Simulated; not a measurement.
# Sr2Cr2O8, a composed functional: a self-consistent calculation at fixed positions

Program: an electronic-structure code (development build), plane waves with its own PAW datasets. The cell is strained, with displaced atoms. It was generated, and needn't be a real material.

## Input

Lengths are in Å, energies in eV and positions fractional. Keys for the starting density, mixing and convergence are left out.

```yaml
crystal:
  lattice:
    - [-0.019452, 5.092311, -0.003982]
    - [5.060574, -0.019452, 0.007611]
    - [2.511493, 2.541174, -6.019993]
  atoms:
    - { symbol: Sr, position: [0.866214, 0.639734, 0.740946] }
    - { symbol: Sr, position: [0.126737, 0.394911, 0.256705] }
    - { symbol: Cr, position: [0.391849, 0.132902, 0.752158] }
    - { symbol: Cr, position: [0.631889, 0.87973, 0.238304] }
    - { symbol: O, position: [0.148154, 0.281874, 0.912897] }
    - { symbol: O, position: [0.80345, 0.930632, 0.385299] }
    - { symbol: O, position: [0.443392, 0.805517, 0.900256] }
    - { symbol: O, position: [0.285907, 0.641465, 0.426312] }
    - { symbol: O, position: [0.84863, 0.711059, 0.091536] }
    - { symbol: O, position: [0.210486, 0.065004, 0.593994] }
    - { symbol: O, position: [0.565475, 0.193939, 0.082744] }
    - { symbol: O, position: [0.703907, 0.327841, 0.594981] }
kpoints:
  mp_grid: { grid: [4, 4, 3], shift: [0.0, 0.0, 0.5] }
magnetization:
  spin_polarized: false
scf:
  occupations: { method: fermi_dirac }
  lower_state_search: "off"
hamiltonian:
  pseudopotentials: { kind: paw }
  xc: { exchange: { b88: 0.43, rpw86: 0.57 }, correlation: pbe }
basis:
  ecutwfc: 420
```

## Result

- Free energy: -18507.2611 eV per cell, -1542.2718 eV per atom (its zero depends on the PAW datasets)
- Energy extrapolated to zero smearing: -18507.2609 eV per cell
- Valence electrons: 96
- k-points at the start of the run: 26
- Spin: not polarised

Electrons near each atom are the smooth valence density's integral over a sphere (radii in Å: Sr 1.40, Cr 1.40, O 0.95). The spheres may overlap, only waves up to 11 Å⁻¹ are summed, and the values aren't ionic charges.

| Atom | Electrons |
|---|---|
| Sr 1 | 8.18 |
| Sr 2 | 8.17 |
| Cr 3 | 15.94 |
| Cr 4 | 15.84 |
| O 5 | 5.63 |
| O 6 | 5.70 |
| O 7 | 5.70 |
| O 8 | 5.61 |
| O 9 | 5.69 |
| O 10 | 5.61 |
| O 11 | 5.66 |
| O 12 | 5.75 |

Long-wave Fourier components of the smooth valence density, as its integral over the cell times exp(-iG·r), in electrons:

| h k l | d, Å | Re | Im |
|---|---|---|---|
| 0 0 1 | 6.022 | 0.63 | 0.49 |
| 1 0 1 | 4.693 | 9.01 | -0.90 |
| 1 0 0 | 4.688 | -10.3 | 1.44 |
| 0 1 0 | 4.670 | 11.2 | -0.01 |
| 0 1 1 | 4.660 | 13.6 | 0.55 |
| 1 -1 0 | 3.603 | -0.46 | 0.23 |
| 1 1 1 | 3.576 | -0.03 | -0.07 |
| 1 0 2 | 3.155 | 16.2 | -2.05 |
| 1 0 -1 | 3.150 | -15.8 | 3.77 |
| 0 1 -1 | 3.150 | -13.2 | -0.05 |
| 0 1 2 | 3.140 | -14.2 | -1.62 |
| 1 -1 1 | 3.096 | 28.9 | -0.12 |
| 1 -1 -1 | 3.088 | -27.9 | 1.25 |
| 1 1 0 | 3.076 | -28.7 | 3.80 |

This state isn't known to be the ground state.
